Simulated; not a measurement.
# Zn2La2Sb4, a composed functional: a self-consistent calculation at fixed positions

Program: an electronic-structure code (development build), plane waves with its own PAW datasets. The cell is a known structure type with other elements put in, then strained and with its atoms displaced. It was generated, and needn't be a real material.

## Input

Lengths are in Å, energies in eV and positions fractional. Keys for the starting density, mixing and convergence are left out.

```yaml
crystal:
  lattice:
    - [4.370242, 0.130636, -0.03646]
    - [0.130636, 4.316954, 0.111994]
    - [-0.090225, 0.277147, 10.80184]
  atoms:
    - { symbol: Zn, position: [0.761338, 0.249435, 0.003066] }
    - { symbol: Zn, position: [0.280077, 0.749406, 0.997311] }
    - { symbol: La, position: [0.246589, 0.261611, 0.780403] }
    - { symbol: La, position: [0.773935, 0.760454, 0.231808] }
    - { symbol: Sb, position: [0.227669, 0.313202, 0.314999] }
    - { symbol: Sb, position: [0.770437, 0.725563, 0.671599] }
    - { symbol: Sb, position: [0.754964, 0.271984, 0.49471] }
    - { symbol: Sb, position: [0.255349, 0.763063, 0.495848] }
kpoints:
  mp_grid: { grid: [3, 3, 1], shift: [0, 0, 0] }
magnetization:
  spin_polarized: false
scf:
  occupations: { method: fermi_dirac }
hamiltonian:
  pseudopotentials: { kind: paw }
  xc:
    exchange: pbe
    correlation: pbe
    exx: { coeff: 0.325, omega: 0.317 }
basis:
  ecutwfc: 420
```

## Result

The hybrid ran on the mesh above. Its free energy and density were then corrected to a 4×4×2 mesh, by adding the change that a PBE run showed between the two meshes.

- Free energy: -45108.9970 eV per cell, -5638.6246 eV per atom (its zero depends on the PAW datasets)
- Valence electrons: 106
- k-points at the start of the run: 5
- Spin: not polarised

Electrons near each atom are the smooth valence density's integral over a sphere (radii in Å: Zn 1.40, La 1.40, Sb 1.40). The spheres may overlap, only waves up to 11 Å⁻¹ are summed, and the values aren't ionic charges.

| Atom | Electrons |
|---|---|
| Zn 1 | 11.02 |
| Zn 2 | 11.03 |
| La 3 | 8.20 |
| La 4 | 8.27 |
| Sb 5 | 13.37 |
| Sb 6 | 13.32 |
| Sb 7 | 13.25 |
| Sb 8 | 13.25 |

Long-wave Fourier components of the smooth valence density, as the integral over the cell of the density times exp(-iG·r), in electrons:

| h k l | d, Å | Re | Im |
|---|---|---|---|
| 0 0 1 | 10.790 | -14.7 | -1.52 |
| 0 0 2 | 5.395 | 15.7 | 1.27 |
| 1 0 0 | 4.364 | 2.99 | 0.13 |
| 0 1 0 | 4.307 | -6.83 | 0.87 |
| 0 1 1 | 4.074 | -4.47 | -0.01 |
| 1 0 -1 | 4.072 | 5.15 | -0.18 |
| 1 0 1 | 4.019 | -9.71 | -2.14 |
| 0 1 -1 | 3.930 | 10.6 | -3.22 |
| 0 0 3 | 3.596 | 13.5 | 1.20 |
| 0 1 2 | 3.455 | 20.1 | -1.13 |
| 1 0 -2 | 3.425 | -22.1 | 1.46 |
| 1 0 2 | 3.362 | 14.7 | 0.95 |
| 0 1 -2 | 3.283 | -13.3 | 2.34 |
| 1 1 0 | 3.163 | 8.76 | -1.55 |

This state isn't known to be the ground state.
